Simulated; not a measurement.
# Ru3B2Ce, r2SCAN: a self-consistent calculation at fixed positions

Program: an electronic-structure code (development build), plane waves with its own PAW datasets. The cell is strained, with displaced atoms. It was generated, and needn't be a real material.

## Input

Lengths are in Å, energies in eV and positions fractional. Keys for the starting density, mixing and convergence are left out.

```yaml
crystal:
  lattice:
    - [5.65340062, 0.06982437, -0.0107226]
    - [-2.76623066, 4.58470013, 0.10288878]
    - [-0.00580266, 0.06094296, 3.13174539]
  atoms:
    - { symbol: Ru, position: [0.49473444, 0.99905225, 0.4963724] }
    - { symbol: Ru, position: [0.49984219, 0.5025002, 0.4995825] }
    - { symbol: Ru, position: [0.00037838, 0.50081472, 0.50129449] }
    - { symbol: B, position: [0.33245815, 0.66869867, 0.00363186] }
    - { symbol: B, position: [0.67004856, 0.33592094, 0.99904429] }
    - { symbol: Ce, position: [0.99811863, 0.99567238, 0.00926939] }
kpoints:
  mp_grid: { grid: [4, 4, 6], shift: [0.0, 0.5, 0.0] }
magnetization:
  spin_polarized: false
scf:
  occupations: { method: fermi_dirac }
  lower_state_search: "off"
hamiltonian:
  pseudopotentials: { kind: paw }
  xc: r2scan
basis:
  ecutwfc: 500
```

## Result

- Free energy: -24577.8992 eV per cell, -4096.3165 eV per atom (its zero depends on the PAW datasets)
- Energy extrapolated to zero smearing: -24577.8163 eV per cell
- Valence electrons: 66
- k-points at the start of the run: 48
- Spin: not polarised

Electrons near each atom are the smooth valence density's integral over a sphere (radii in Å: Ru 1.40, B 1.15, Ce 1.40). The spheres may overlap, only waves up to 11 Å⁻¹ are summed, and the values aren't ionic charges.

| Atom | Electrons |
|---|---|
| Ru 1 | 15.54 |
| Ru 2 | 15.46 |
| Ru 3 | 15.44 |
| B 4 | 3.06 |
| B 5 | 3.03 |
| Ce 6 | 9.41 |

Long-wave Fourier components of the smooth valence density, as its integral over the cell times exp(-iG·r), in electrons:

| h k l | d, Å | Re | Im |
|---|---|---|---|
| 1 0 0 | 4.876 | -7.18 | -0.36 |
| 1 -1 0 | 4.766 | -7.27 | -0.31 |
| 0 1 0 | 4.616 | -7.20 | 0.59 |
| 0 0 1 | 3.130 | -22.3 | -0.49 |
| 2 -1 0 | 2.826 | -2.84 | 0.36 |
| 1 1 0 | 2.732 | -2.91 | -0.32 |
| 1 -2 0 | 2.674 | -2.98 | -0.50 |
| 1 0 1 | 2.655 | 11.0 | 0.45 |
| 1 -1 -1 | 2.646 | 10.9 | 0.15 |
| 0 1 1 | 2.641 | 10.9 | -0.56 |
| 1 0 -1 | 2.613 | 10.8 | 0.26 |
| 1 -1 1 | 2.587 | 10.6 | -0.03 |
| 0 1 -1 | 2.543 | 10.3 | 0.30 |
| 2 0 0 | 2.438 | 24.9 | 0.57 |

This state isn't known to be the ground state.
